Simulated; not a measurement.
# Os2O4, PBEsol +U: a self-consistent calculation at fixed positions

Program: an electronic-structure code (development build), plane waves with its own PAW datasets. The cell is a known structure type with other elements put in, at an estimated volume. It was generated, and needn't be a real material.

## Input

Lengths are in Å, energies in eV and positions fractional. Keys for the starting density, mixing and convergence are left out.

```yaml
crystal:
  lattice:
    - [4.65444728, 0.0, 0.0]
    - [0.0, 4.65444728, 0.0]
    - [0.0, 0.0, 3.05960873]
  atoms:
    - { symbol: Os, position: [0.0, 0.0, 0.0], spin: 4.0 }
    - { symbol: Os, position: [0.5, 0.5, 0.5], spin: 4.0 }
    - { symbol: O, position: [0.304, 0.304, 0.0] }
    - { symbol: O, position: [0.696, 0.696, 0.0] }
    - { symbol: O, position: [0.804, 0.196, 0.5] }
    - { symbol: O, position: [0.196, 0.804, 0.5] }
kpoints:
  mp_grid: { grid: [4, 4, 6], shift: [0.5, 0.5, 0.0] }
magnetization:
  spin_polarized: true
scf:
  occupations: { method: fermi_dirac }
hamiltonian:
  pseudopotentials: { kind: paw }
  xc: pbesol
  hubbard:
    projectors: all-electron-ortho-atomic
    sites: [{ species: Os, l: d, u_eff: 3.18 }]
basis:
  ecutwfc: 420
```

## Result

- Free energy: -24735.2008 eV per cell, -4122.5335 eV per atom (its zero depends on the PAW datasets)
- Energy extrapolated to zero smearing: -24735.1938 eV per cell
- Valence electrons: 56
- k-points at the start of the run: 48 (the crystal's symmetry wasn't imposed)
- Spin: collinear
- Total spin moment of the cell: about 0.0 μB

Electrons near each atom are the smooth valence density's integral over a sphere (radii in Å: Os 1.40, O 0.95). The spheres may overlap, only waves up to 11 Å⁻¹ are summed, and the values aren't ionic charges. The spin moments are the program's own, from other spheres that don't overlap.

| Atom | Electrons | Spin moment, μB |
|---|---|---|
| Os 1 | 15.32 | 0.85 |
| Os 2 | 15.32 | -0.85 |
| O 3 | 5.77 | -0.03 |
| O 4 | 5.77 | -0.03 |
| O 5 | 5.77 | 0.03 |
| O 6 | 5.77 | 0.03 |

Long-wave Fourier components of the smooth valence density, as its integral over the cell times exp(-iG·r), in electrons:

| h k l | d, Å | Re | Im |
|---|---|---|---|
| 1 1 0 | 3.291 | 21.4 | 0.00 |
| 1 -1 0 | 3.291 | 21.4 | 0.00 |
| 0 1 1 | 2.557 | 9.74 | 0.00 |
| 0 1 -1 | 2.557 | 9.74 | 0.00 |
| 1 0 1 | 2.557 | 9.74 | 0.00 |
| 1 0 -1 | 2.557 | 9.74 | 0.00 |
| 0 2 0 | 2.327 | 2.14 | 0.00 |
| 2 0 0 | 2.327 | 2.14 | 0.00 |
| 1 1 1 | 2.241 | -12.1 | 0.00 |
| 1 1 -1 | 2.241 | -12.1 | 0.00 |
| 1 -1 1 | 2.241 | 12.1 | 0.00 |
| 1 -1 -1 | 2.241 | 12.1 | 0.00 |
| 1 2 0 | 2.082 | 7.66 | 0.00 |
| 1 -2 0 | 2.082 | -7.66 | 0.00 |

This state isn't known to be the ground state.
